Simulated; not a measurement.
# K2Cu2O4, PBE: a self-consistent calculation at fixed positions

Program: an electronic-structure code (development build), plane waves with its own PAW datasets. The cell matches entry 1527505 of the Crystallography Open Database, at 1.020 times its volume per atom.

## Input

Lengths are in Å, energies in eV and positions fractional. Keys for the starting density, mixing and convergence are left out.

```yaml
crystal:
  lattice:
    - [4.399512, 0.0, 0.0]
    - [2.199756, -5.914675, 0.0]
    - [0.0, 0.0, -5.456603]
  atoms:
    - { symbol: K, position: [0.3, 0.4, 0.75] }
    - { symbol: K, position: [0.7, 0.6, 0.25] }
    - { symbol: Cu, position: [0.0, 0.0, 0.75] }
    - { symbol: Cu, position: [0.0, 0.0, 0.25] }
    - { symbol: O, position: [0.106, 0.788, 0.0] }
    - { symbol: O, position: [0.894, 0.212, 0.5] }
    - { symbol: O, position: [0.894, 0.212, 0.0] }
    - { symbol: O, position: [0.106, 0.788, 0.5] }
kpoints:
  mp_grid: { grid: [5, 3, 4], shift: [0.5, 0.5, 0.0] }
magnetization:
  spin_polarized: false
scf:
  occupations: { method: fermi_dirac }
  lower_state_search: "off"
hamiltonian:
  pseudopotentials: { kind: paw }
  xc: pbe
basis:
  ecutwfc: 420
```

## Result

- Free energy: -18593.9112 eV per cell, -2324.2389 eV per atom (its zero depends on the PAW datasets)
- Energy extrapolated to zero smearing: -18593.9061 eV per cell
- Valence electrons: 80
- k-points at the start of the run: 24
- Spin: not polarised

Electrons near each atom are the smooth valence density's integral over a sphere (radii in Å: K 1.40, Cu 1.40, O 0.95). The spheres may overlap, only waves up to 11 Å⁻¹ are summed, and the values aren't ionic charges.

| Atom | Electrons |
|---|---|
| K 1 | 7.86 |
| K 2 | 7.86 |
| Cu 3 | 19.67 |
| Cu 4 | 19.67 |
| O 5 | 5.61 |
| O 6 | 5.61 |
| O 7 | 5.61 |
| O 8 | 5.61 |

Long-wave Fourier components of the smooth valence density, as its integral over the cell times exp(-iG·r), in electrons:

| h k l | d, Å | Re | Im |
|---|---|---|---|
| 0 1 0 | 5.915 | 28.1 | 0.00 |
| 1 0 0 | 4.124 | 44.7 | 0.00 |
| 1 1 0 | 4.124 | 44.7 | 0.00 |
| 0 1 1 | 4.011 | 7.38 | 0.00 |
| 0 1 -1 | 4.011 | -7.38 | 0.00 |
| 1 0 1 | 3.290 | 10.5 | 0.00 |
| 1 0 -1 | 3.290 | -10.5 | 0.00 |
| 1 1 1 | 3.290 | -10.5 | 0.00 |
| 1 1 -1 | 3.290 | 10.5 | 0.00 |
| 0 2 0 | 2.957 | 15.7 | 0.00 |
| 1 2 0 | 2.936 | 29.1 | 0.00 |
| 1 -1 0 | 2.936 | 29.1 | 0.00 |
| 0 0 2 | 2.728 | -19.8 | 0.00 |
| 0 2 1 | 2.600 | -8.36 | 0.00 |

This state isn't known to be the ground state.
